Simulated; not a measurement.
# ErB2Os2, PBE +U: a self-consistent calculation at fixed positions

Program: an electronic-structure code (development build), plane waves with its own PAW datasets. The cell is a known structure type with other elements put in, at an estimated volume. It was generated, and needn't be a real material.

## Input

Lengths are in Å, energies in eV and positions fractional. Keys for the starting density, mixing and convergence are left out.

```yaml
crystal:
  lattice:
    - [0.0, 3.84051121, 0.0]
    - [3.84051121, 0.0, 0.0]
    - [1.9202551, 1.9202551, -4.49132664]
  atoms:
    - { symbol: Er, position: [0.0, 0.0, 0.0] }
    - { symbol: B, position: [0.3726, 0.3726, 0.2548] }
    - { symbol: B, position: [0.6274, 0.6274, 0.7452] }
    - { symbol: Os, position: [0.75, 0.25, 0.5] }
    - { symbol: Os, position: [0.25, 0.75, 0.5] }
kpoints:
  mp_grid: { grid: [5, 5, 4], shift: [0.0, 0.0, 0.0] }
magnetization:
  spin_polarized: true
scf:
  occupations: { method: fermi_dirac, width: 0.1356 }
hamiltonian:
  pseudopotentials: { kind: paw }
  xc: pbe
  hubbard:
    projectors: all-electron-ortho-atomic
    sites: [{ species: Er, l: f, u_eff: 5.02 }]
basis:
  ecutwfc: 420
```

## Result

- Free energy: -35169.0158 eV per cell, -7033.8032 eV per atom (its zero depends on the PAW datasets)
- Energy extrapolated to zero smearing: -35168.9258 eV per cell
- Valence electrons: 60
- k-points at the start of the run: 51 (the crystal's symmetry wasn't imposed)
- Spin: collinear
- Total spin moment of the cell: about 3.0 μB

Electrons near each atom are the smooth valence density's integral over a sphere (radii in Å: Er 1.40, B 1.15, Os 1.40). The spheres may overlap, only waves up to 11 Å⁻¹ are summed, and the values aren't ionic charges. The spin moments are the program's own, from other spheres that don't overlap.

| Atom | Electrons | Spin moment, μB |
|---|---|---|
| Er 1 | 20.01 | 3.00 |
| B 2 | 3.03 | 0.00 |
| B 3 | 3.03 | 0.00 |
| Os 4 | 15.30 | -0.01 |
| Os 5 | 15.30 | -0.01 |

Eigenvalues of the Hubbard occupation matrices (spin up; spin down):

- Er 1 4f: 1.00 1.00 1.00 1.00 1.00 1.00 1.00; 0.01 0.01 0.03 1.00 1.00 1.00 1.00

Long-wave Fourier components of the smooth valence density, as its integral over the cell times exp(-iG·r), in electrons:

| h k l | d, Å | Re | Im |
|---|---|---|---|
| 0 0 1 | 4.491 | -6.99 | 0.00 |
| 0 1 0 | 3.531 | 13.5 | 0.00 |
| 1 0 0 | 3.531 | 13.5 | 0.00 |
| 0 1 1 | 3.531 | 13.5 | 0.00 |
| 1 0 1 | 3.531 | 13.5 | 0.00 |
| 1 -1 0 | 2.716 | -0.55 | 0.00 |
| 1 1 1 | 2.716 | -0.55 | 0.00 |
| 0 1 -1 | 2.361 | 13.2 | 0.00 |
| 1 0 -1 | 2.361 | 13.2 | 0.00 |
| 0 1 2 | 2.361 | 13.2 | 0.00 |
| 1 0 2 | 2.361 | 13.2 | 0.00 |
| 1 1 0 | 2.324 | 24.8 | 0.00 |
| 1 -1 1 | 2.324 | 24.8 | 0.00 |
| 1 -1 -1 | 2.324 | 24.8 | 0.00 |

This state isn't known to be the ground state. An open f shell has many self-consistent states, and a run often ends in a higher one.
